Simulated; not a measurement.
# ZnI2, a composed functional: a self-consistent calculation at fixed positions

Program: an electronic-structure code (development build), plane waves with its own PAW datasets. The cell is a known structure type with other elements put in, at an estimated volume, with no exact symmetry. It was generated, and needn't be a real material.

## Input

Lengths are in Å, energies in eV and positions fractional. Keys for the starting density, mixing and convergence are left out.

```yaml
crystal:
  lattice:
    - [4.21819156, 0.18367096, 0.10635085]
    - [-1.95003154, 3.47241994, -0.09859444]
    - [-1.87673687, 1.00781267, 7.03099513]
  atoms:
    - { symbol: Zn, position: [0.998261, 0.968851, 0.999735] }
    - { symbol: I, position: [0.276964, 0.727626, 0.763433] }
    - { symbol: I, position: [0.742639, 0.259491, 0.257458] }
kpoints:
  mp_grid: { grid: [5, 5, 3], shift: [0.0, 0.5, 0.5] }
magnetization:
  spin_polarized: false
scf:
  occupations: { method: gaussian, width: 0.0813 }
  lower_state_search: "off"
hamiltonian:
  pseudopotentials: { kind: paw }
  xc: { exchange: { pbe: 0.74, slater: 0.26 }, correlation: pbesol }
basis:
  ecutwfc: 420
```

## Result

- Free energy: -18231.0623 eV per cell, -6077.0208 eV per atom (its zero depends on the PAW datasets)
- Energy extrapolated to zero smearing: -18231.0623 eV per cell
- Valence electrons: 46
- k-points at the start of the run: 38
- Spin: not polarised

Electrons near each atom are the smooth valence density's integral over a sphere (radii in Å: Zn 1.40, I 1.40). The spheres may overlap, only waves up to 11 Å⁻¹ are summed, and the values aren't ionic charges.

| Atom | Electrons |
|---|---|
| Zn 1 | 10.82 |
| I 2 | 15.04 |
| I 3 | 15.03 |

Long-wave Fourier components of the smooth valence density, as the integral over the cell of the density times exp(-iG·r), in electrons:

| h k l | d, Å | Re | Im |
|---|---|---|---|
| 0 0 1 | 7.090 | 11.6 | -0.05 |
| 1 0 0 | 3.729 | 6.70 | 0.26 |
| 0 0 2 | 3.545 | -13.7 | 3.04 |
| 0 1 0 | 3.521 | 6.56 | 1.65 |
| 1 0 -1 | 3.516 | -13.8 | -0.01 |
| 1 -1 -1 | 3.407 | 12.9 | -1.80 |
| 1 -1 0 | 3.368 | -12.9 | 0.57 |
| 0 1 1 | 3.341 | -13.3 | 2.30 |
| 1 0 1 | 3.120 | 29.0 | -2.51 |
| 0 1 -1 | 2.994 | 28.1 | 3.73 |
| 1 -1 -2 | 2.840 | 26.9 | -0.98 |
| 1 0 -2 | 2.777 | 9.22 | 0.15 |
| 1 -1 1 | 2.774 | 3.65 | -0.75 |
| 0 1 2 | 2.689 | 8.77 | 1.47 |

This state isn't known to be the ground state.
